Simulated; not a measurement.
# K4O5Rb2Fe2, a composed functional: a self-consistent calculation at fixed positions

Program: an electronic-structure code (development build), plane waves with its own PAW datasets. The cell is a slab in vacuum. It was generated, and needn't be a real material.

## Input

Lengths are in Å, energies in eV and positions fractional. Keys for the starting density, mixing and convergence are left out.

```yaml
crystal:
  lattice:
    - [6.827117, 0.0, 0.0]
    - [0.012359, 6.642768, 0.0]
    - [0.0, 0.0, 22.2826112]
  atoms:
    - { symbol: K, position: [0.024102, 0.707826, 0.40845461] }
    - { symbol: K, position: [0.04715, 0.913826, 0.55731803] }
    - { symbol: O, position: [0.811398, 0.230602, 0.58050034] }
    - { symbol: O, position: [0.243079, 0.999839, 0.46971526] }
    - { symbol: O, position: [0.212958, 0.393315, 0.38146337] }
    - { symbol: O, position: [0.781891, 0.671014, 0.496239] }
    - { symbol: Rb, position: [0.819051, 0.247842, 0.42694766] }
    - { symbol: Rb, position: [0.220736, 0.412368, 0.53271977] }
    - { symbol: Fe, position: [0.318879, 0.143878, 0.39940316] }
    - { symbol: Fe, position: [0.699774, 0.484219, 0.56691265] }
    - { symbol: O, position: [0.560067, 0.577468, 0.61853663] }
    - { symbol: K, position: [0.521844, 0.950775, 0.5591073] }
    - { symbol: K, position: [0.549095, 0.668354, 0.40754905] }
kpoints:
  mp_grid: { grid: [3, 3, 1], shift: [0.5, 0.0, 0.0] }
magnetization:
  spin_polarized: false
scf:
  occupations: { method: fermi_dirac }
  lower_state_search: "off"
hamiltonian:
  pseudopotentials: { kind: paw }
  xc: { exchange: b88, correlation: vwn5 }
efield:
  axis: 3
  dipole_correction: true
  amplitude: 0.016
basis:
  ecutwfc: 420
```

## Result

- Free energy: -24811.4821 eV per cell, -1908.5755 eV per atom (its zero depends on the PAW datasets)
- Energy extrapolated to zero smearing: -24811.1965 eV per cell
- Valence electrons: 116
- k-points at the start of the run: 5
- Spin: not polarised

Electrons near each atom are the smooth valence density's integral over a sphere (radii in Å: K 1.40, O 0.95, Rb 1.40, Fe 1.40). The spheres may overlap, only waves up to 11 Å⁻¹ are summed, and the values aren't ionic charges.

| Atom | Electrons |
|---|---|
| K 1 | 7.90 |
| K 2 | 7.89 |
| O 3 | 5.54 |
| O 4 | 5.59 |
| O 5 | 5.56 |
| O 6 | 5.56 |
| Rb 7 | 7.47 |
| Rb 8 | 7.47 |
| Fe 9 | 15.77 |
| Fe 10 | 16.66 |
| O 11 | 5.65 |
| K 12 | 7.85 |
| K 13 | 7.86 |

Long-wave Fourier components of the smooth valence density, as its integral over the cell times exp(-iG·r), in electrons:

| h k l | d, Å | Re | Im |
|---|---|---|---|
| 0 0 1 | 22.283 | -101 | -6.71 |
| 0 0 2 | 11.141 | 62.7 | 8.23 |
| 0 0 3 | 7.428 | -16.1 | -2.46 |
| 1 0 0 | 6.827 | -6.87 | 1.77 |
| 0 1 0 | 6.643 | -9.58 | -5.72 |
| 1 0 1 | 6.528 | -12.7 | -6.03 |
| 1 0 -1 | 6.528 | 22.2 | 0.21 |
| 0 1 1 | 6.366 | 2.71 | -1.75 |
| 0 1 -1 | 6.366 | 12.2 | 9.93 |
| 1 0 2 | 5.821 | 28.1 | 10.0 |
| 1 0 -2 | 5.821 | -27.2 | 0.57 |
| 0 1 2 | 5.706 | 4.38 | 9.85 |
| 0 1 -2 | 5.706 | -8.97 | -9.70 |
| 0 0 4 | 5.571 | -22.3 | -8.57 |

This state isn't known to be the ground state.
